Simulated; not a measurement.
# Zn6Au6, a composed functional: a self-consistent calculation at fixed positions

Program: an electronic-structure code (development build), plane waves with its own PAW datasets. The cell is a slab in vacuum. It was generated, and needn't be a real material.

## Input

Lengths are in Å, energies in eV and positions fractional. Keys for the starting density, mixing and convergence are left out.

```yaml
crystal:
  lattice:
    - [3.507947, 0.0, 0.0]
    - [-0.080277, -2.958427, 0.0]
    - [0.0, 0.0, 25.76006]
  atoms:
    - { symbol: Zn, position: [0.039767, 0.041544, 0.078988] }
    - { symbol: Zn, position: [0.937703, 0.966484, 0.1838] }
    - { symbol: Zn, position: [0.957793, 0.080169, 0.296808] }
    - { symbol: Zn, position: [0.951771, 0.08471, 0.422537] }
    - { symbol: Zn, position: [0.888314, 0.021695, 0.526698] }
    - { symbol: Zn, position: [0.869579, 0.038517, 0.642202] }
    - { symbol: Au, position: [0.501465, 0.4533, 0.016638] }
    - { symbol: Au, position: [0.424387, 0.531705, 0.142941] }
    - { symbol: Au, position: [0.443157, 0.516913, 0.248617] }
    - { symbol: Au, position: [0.413494, 0.539513, 0.360859] }
    - { symbol: Au, position: [0.432902, 0.541255, 0.475165] }
    - { symbol: Au, position: [0.418084, 0.555719, 0.585311] }
kpoints:
  mp_grid: { grid: [5, 6, 1], shift: [0.5, 0.5, 0.0] }
magnetization:
  spin_polarized: false
scf:
  occupations: { method: fermi_dirac }
  lower_state_search: "off"
hamiltonian:
  pseudopotentials: { kind: paw }
  xc: { exchange: r2scan, correlation: pbe }
basis:
  ecutwfc: 500
```

## Result

- Free energy: -98920.5636 eV per cell, -8243.3803 eV per atom (its zero depends on the PAW datasets)
- Energy extrapolated to zero smearing: -98920.4967 eV per cell
- Valence electrons: 186
- k-points at the start of the run: 15
- Spin: not polarised

Electrons near each atom are the smooth valence density's integral over a sphere (radii in Å: Zn 1.40, Au 1.40). The spheres may overlap, only waves up to 11 Å⁻¹ are summed, and the values aren't ionic charges.

| Atom | Electrons |
|---|---|
| Zn 1 | 11.28 |
| Zn 2 | 11.65 |
| Zn 3 | 11.44 |
| Zn 4 | 11.43 |
| Zn 5 | 11.51 |
| Zn 6 | 11.07 |
| Au 7 | 17.74 |
| Au 8 | 18.18 |
| Au 9 | 18.06 |
| Au 10 | 17.92 |
| Au 11 | 18.14 |
| Au 12 | 17.99 |

Long-wave Fourier components of the smooth valence density, as its integral over the cell times exp(-iG·r), in electrons:

| h k l | d, Å | Re | Im |
|---|---|---|---|
| 0 0 1 | 25.760 | -34.2 | -65.6 |
| 0 0 2 | 12.880 | 22.5 | -32.1 |
| 0 0 3 | 8.587 | -1.42 | 4.31 |
| 0 0 4 | 6.440 | -0.75 | -10.4 |
| 0 0 5 | 5.152 | 13.3 | -8.92 |
| 0 0 6 | 4.293 | 9.70 | 6.20 |
| 0 0 7 | 3.680 | 7.77 | -13.0 |
| 1 0 0 | 3.507 | -24.5 | -10.5 |
| 1 0 1 | 3.475 | -13.8 | 7.10 |
| 1 0 -1 | 3.475 | 11.2 | -11.2 |
| 1 0 2 | 3.384 | -8.39 | -1.01 |
| 1 0 -2 | 3.384 | -12.9 | -0.58 |
| 1 0 3 | 3.246 | -8.21 | -3.41 |
| 1 0 -3 | 3.246 | 2.14 | 9.31 |

This state isn't known to be the ground state.
